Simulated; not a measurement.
# Pt4La2, a composed functional: a self-consistent calculation at fixed positions

Program: an electronic-structure code (development build), plane waves with its own PAW datasets. The cell is disordered. It was generated, and needn't be a real material.

## Input

Lengths are in Å, energies in eV and positions fractional. Keys for the starting density, mixing and convergence are left out.

```yaml
crystal:
  lattice:
    - [5.196149, 0.472676, -0.225604]
    - [-0.984259, 5.002047, 0.432311]
    - [-0.845876, -0.133804, 4.556679]
  atoms:
    - { symbol: Pt, position: [0.818782, 0.702613, 0.626804] }
    - { symbol: Pt, position: [0.305707, 0.423169, 0.502327] }
    - { symbol: Pt, position: [0.994577, 0.7072, 0.186551] }
    - { symbol: Pt, position: [0.599044, 0.110931, 0.421649] }
    - { symbol: La, position: [0.998151, 0.228818, 0.929079] }
    - { symbol: La, position: [0.425745, 0.824414, 0.907978] }
kpoints:
  mp_grid: { grid: [4, 4, 4], shift: [0.5, 0.5, 0.5] }
magnetization:
  spin_polarized: false
scf:
  occupations: { method: methfessel_paxton, width: 0.0498 }
  lower_state_search: "off"
hamiltonian:
  pseudopotentials: { kind: paw }
  xc: { exchange: r2scan, correlation: pbe }
basis:
  ecutwfc: 500
```

## Result

- Free energy: -62670.2241 eV per cell, -10445.0373 eV per atom (its zero depends on the PAW datasets)
- Energy extrapolated to zero smearing: -62670.2241 eV per cell
- Valence electrons: 94
- k-points at the start of the run: 32
- Spin: not polarised

Electrons near each atom are the smooth valence density's integral over a sphere (radii in Å: Pt 1.40, La 1.40). The spheres may overlap, only waves up to 11 Å⁻¹ are summed, and the values aren't ionic charges.

| Atom | Electrons |
|---|---|
| Pt 1 | 17.44 |
| Pt 2 | 17.34 |
| Pt 3 | 17.51 |
| Pt 4 | 17.31 |
| La 5 | 8.49 |
| La 6 | 8.48 |

Long-wave Fourier components of the smooth valence density, as its integral over the cell times exp(-iG·r), in electrons:

| h k l | d, Å | Re | Im |
|---|---|---|---|
| 0 1 0 | 5.075 | -5.82 | 11.5 |
| 1 0 0 | 5.066 | 4.78 | 5.53 |
| 0 0 1 | 4.505 | -19.7 | -2.86 |
| 1 0 -1 | 3.806 | 19.0 | -1.11 |
| 1 -1 0 | 3.756 | -0.48 | -4.69 |
| 0 1 1 | 3.489 | 4.81 | 5.73 |
| 1 1 0 | 3.436 | -19.7 | 27.3 |
| 0 1 -1 | 3.261 | 7.28 | 10.8 |
| 1 -1 -1 | 3.245 | 0.83 | -12.5 |
| 1 0 1 | 3.051 | 10.8 | -6.52 |
| 1 1 -1 | 2.878 | -6.19 | -19.7 |
| 1 -1 1 | 2.624 | -13.0 | 9.78 |
| 1 1 1 | 2.606 | 23.5 | -22.8 |
| 0 2 0 | 2.538 | -13.0 | -9.53 |

This state isn't known to be the ground state.
